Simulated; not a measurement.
# YRu2Ga2, a composed functional: a self-consistent calculation at fixed positions

Program: an electronic-structure code (development build), plane waves with its own PAW datasets. The cell is a known structure type with other elements put in, at an estimated volume. It was generated, and needn't be a real material.

## Input

Lengths are in Å, energies in eV and positions fractional. Keys for the starting density, mixing and convergence are left out.

```yaml
crystal:
  lattice:
    - [0.0, 4.26656757, 0.0]
    - [4.26656757, 0.0, 0.0]
    - [2.13328378, 2.13328378, -4.89576752]
  atoms:
    - { symbol: "Y", position: [0.0, 0.0, 0.0] }
    - { symbol: Ru, position: [0.75, 0.25, 0.5] }
    - { symbol: Ru, position: [0.25, 0.75, 0.5] }
    - { symbol: Ga, position: [0.375, 0.375, 0.25] }
    - { symbol: Ga, position: [0.625, 0.625, 0.75] }
kpoints:
  mp_grid: { grid: [3, 3, 2], shift: [0, 0, 0] }
magnetization:
  spin_polarized: false
scf:
  occupations: { method: fermi_dirac, width: 0.0241 }
hamiltonian:
  pseudopotentials: { kind: paw }
  xc: { exchange: pbesol, correlation: pbesol, exx: { coeff: 0.424 } }
basis:
  ecutwfc: 420
```

## Result

The hybrid ran on the mesh above. Its free energy and density were then corrected to a 5×5×4 mesh, by adding the change that a PBEsol run showed between the two meshes.

- Free energy: -23050.5100 eV per cell, -4610.1020 eV per atom (its zero depends on the PAW datasets)
- Valence electrons: 69
- k-points at the start of the run: 8
- Spin: not polarised

Electrons near each atom are the smooth valence density's integral over a sphere (radii in Å: Y 1.40, Ru 1.40, Ga 1.40). The spheres may overlap, only waves up to 11 Å⁻¹ are summed, and the values aren't ionic charges.

| Atom | Electrons |
|---|---|
| Y 1 | 8.64 |
| Ru 2 | 15.32 |
| Ru 3 | 15.32 |
| Ga 4 | 12.59 |
| Ga 5 | 12.59 |

Long-wave Fourier components of the smooth valence density, as its integral over the cell times exp(-iG·r), in electrons:

| h k l | d, Å | Re | Im |
|---|---|---|---|
| 0 0 1 | 4.896 | -18.6 | 0.00 |
| 0 1 0 | 3.911 | -7.89 | 0.00 |
| 1 0 0 | 3.911 | -7.89 | 0.00 |
| 0 1 1 | 3.911 | -7.88 | 0.00 |
| 1 0 1 | 3.911 | -7.88 | 0.00 |
| 1 1 1 | 3.017 | 3.98 | 0.00 |
| 1 -1 0 | 3.017 | 3.98 | 0.00 |
| 0 1 2 | 2.592 | 16.1 | 0.00 |
| 0 1 -1 | 2.592 | 16.1 | 0.00 |
| 1 0 2 | 2.592 | 16.1 | 0.00 |
| 1 0 -1 | 2.592 | 16.1 | 0.00 |
| 1 1 0 | 2.568 | 20.6 | 0.00 |
| 1 1 2 | 2.568 | 20.6 | 0.00 |
| 1 -1 1 | 2.568 | 20.6 | 0.00 |

This state isn't known to be the ground state.
